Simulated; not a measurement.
# Na4As8In4K8, r2SCAN: a self-consistent calculation at fixed positions

Program: an electronic-structure code (development build), plane waves with its own PAW datasets. The cell is a slab in vacuum. It was generated, and needn't be a real material.

## Input

Lengths are in Å, energies in eV and positions fractional. Keys for the starting density, mixing and convergence are left out.

```yaml
crystal:
  lattice:
    - [6.657013, 0.0, 0.0]
    - [4.006921, 8.225468, 0.0]
    - [0.0, 0.0, 27.84134199]
  atoms:
    - { symbol: Na, position: [0.064128, 0.839613, 0.34665192] }
    - { symbol: Na, position: [0.226949, 0.556638, 0.56326575] }
    - { symbol: Na, position: [0.136023, 0.757003, 0.46041896] }
    - { symbol: Na, position: [0.260725, 0.444629, 0.67517075] }
    - { symbol: As, position: [0.712034, 0.994882, 0.41803916] }
    - { symbol: As, position: [0.912875, 0.657825, 0.65567633] }
    - { symbol: As, position: [0.510913, 0.679033, 0.3813978] }
    - { symbol: As, position: [0.678993, 0.321487, 0.60389455] }
    - { symbol: As, position: [0.022769, 0.49392, 0.49584174] }
    - { symbol: As, position: [0.146499, 0.200992, 0.69469863] }
    - { symbol: As, position: [0.160386, 0.159634, 0.30530138] }
    - { symbol: As, position: [0.367851, 0.854819, 0.54461978] }
    - { symbol: In, position: [0.686845, 0.751413, 0.45391963] }
    - { symbol: In, position: [0.805492, 0.420366, 0.67222395] }
    - { symbol: In, position: [0.583946, 0.84922, 0.35405451] }
    - { symbol: In, position: [0.675312, 0.626672, 0.56640331] }
    - { symbol: K, position: [0.571536, 0.330244, 0.46771335] }
    - { symbol: K, position: [0.71541, 0.107641, 0.69071618] }
    - { symbol: K, position: [0.651811, 0.276381, 0.33180405] }
    - { symbol: K, position: [0.793036, 0.972534, 0.54874459] }
    - { symbol: K, position: [0.215611, 0.13342, 0.4338871] }
    - { symbol: K, position: [0.366232, 0.808847, 0.66713183] }
    - { symbol: K, position: [0.947012, 0.559495, 0.37336671] }
    - { symbol: K, position: [0.091883, 0.233711, 0.58118926] }
kpoints:
  mp_grid: { grid: [3, 3, 1], shift: [0.0, 0.0, 0.0] }
magnetization:
  spin_polarized: false
scf:
  occupations: { method: cold, width: 0.2038 }
  lower_state_search: "off"
hamiltonian:
  pseudopotentials: { kind: paw }
  xc: r2scan
efield:
  axis: 3
  dipole_correction: true
basis:
  ecutwfc: 500
```

## Result

- Free energy: -79658.1865 eV per cell, -3319.0911 eV per atom (its zero depends on the PAW datasets)
- Energy extrapolated to zero smearing: -79658.2190 eV per cell
- Valence electrons: 280
- k-points at the start of the run: 5
- Spin: not polarised

Electrons near each atom are the smooth valence density's integral over a sphere (radii in Å: Na 1.40, As 1.40, In 1.40, K 1.40). The spheres may overlap, only waves up to 11 Å⁻¹ are summed, and the values aren't ionic charges.

| Atom | Electrons |
|---|---|
| Na 1 | 8.26 |
| Na 2 | 8.39 |
| Na 3 | 8.32 |
| Na 4 | 8.54 |
| As 5 | 14.24 |
| As 6 | 14.07 |
| As 7 | 14.92 |
| As 8 | 14.24 |
| As 9 | 14.10 |
| As 10 | 14.15 |
| As 11 | 13.72 |
| As 12 | 14.21 |
| In 13 | 11.62 |
| In 14 | 11.77 |
| In 15 | 12.14 |
| In 16 | 11.57 |
| K 17 | 7.83 |
| K 18 | 7.85 |
| K 19 | 7.82 |
| K 20 | 7.83 |
| K 21 | 7.86 |
| K 22 | 7.84 |
| K 23 | 8.03 |
| K 24 | 8.00 |

Long-wave Fourier components of the smooth valence density, as the integral over the cell of the density times exp(-iG·r), in electrons:

| h k l | d, Å | Re | Im |
|---|---|---|---|
| 0 0 1 | 27.841 | -199 | 15.9 |
| 0 0 2 | 13.921 | 35.8 | -9.29 |
| 0 0 3 | 9.280 | 63.1 | -11.4 |
| 0 1 0 | 8.226 | -11.3 | 14.9 |
| 0 1 1 | 7.888 | 32.1 | -55.0 |
| 0 1 -1 | 7.888 | -8.11 | 3.56 |
| 0 1 2 | 7.082 | -35.8 | 72.4 |
| 0 1 -2 | 7.082 | 16.2 | 1.72 |
| 0 0 4 | 6.960 | -43.5 | 17.7 |
| 1 1 0 | 6.336 | -27.8 | -32.2 |
| 1 1 1 | 6.178 | 20.9 | 19.3 |
| 1 1 -1 | 6.178 | 17.1 | 13.8 |
| 0 1 3 | 6.156 | 16.8 | -36.7 |
| 0 1 -3 | 6.156 | -14.7 | -2.55 |

This state isn't known to be the ground state.
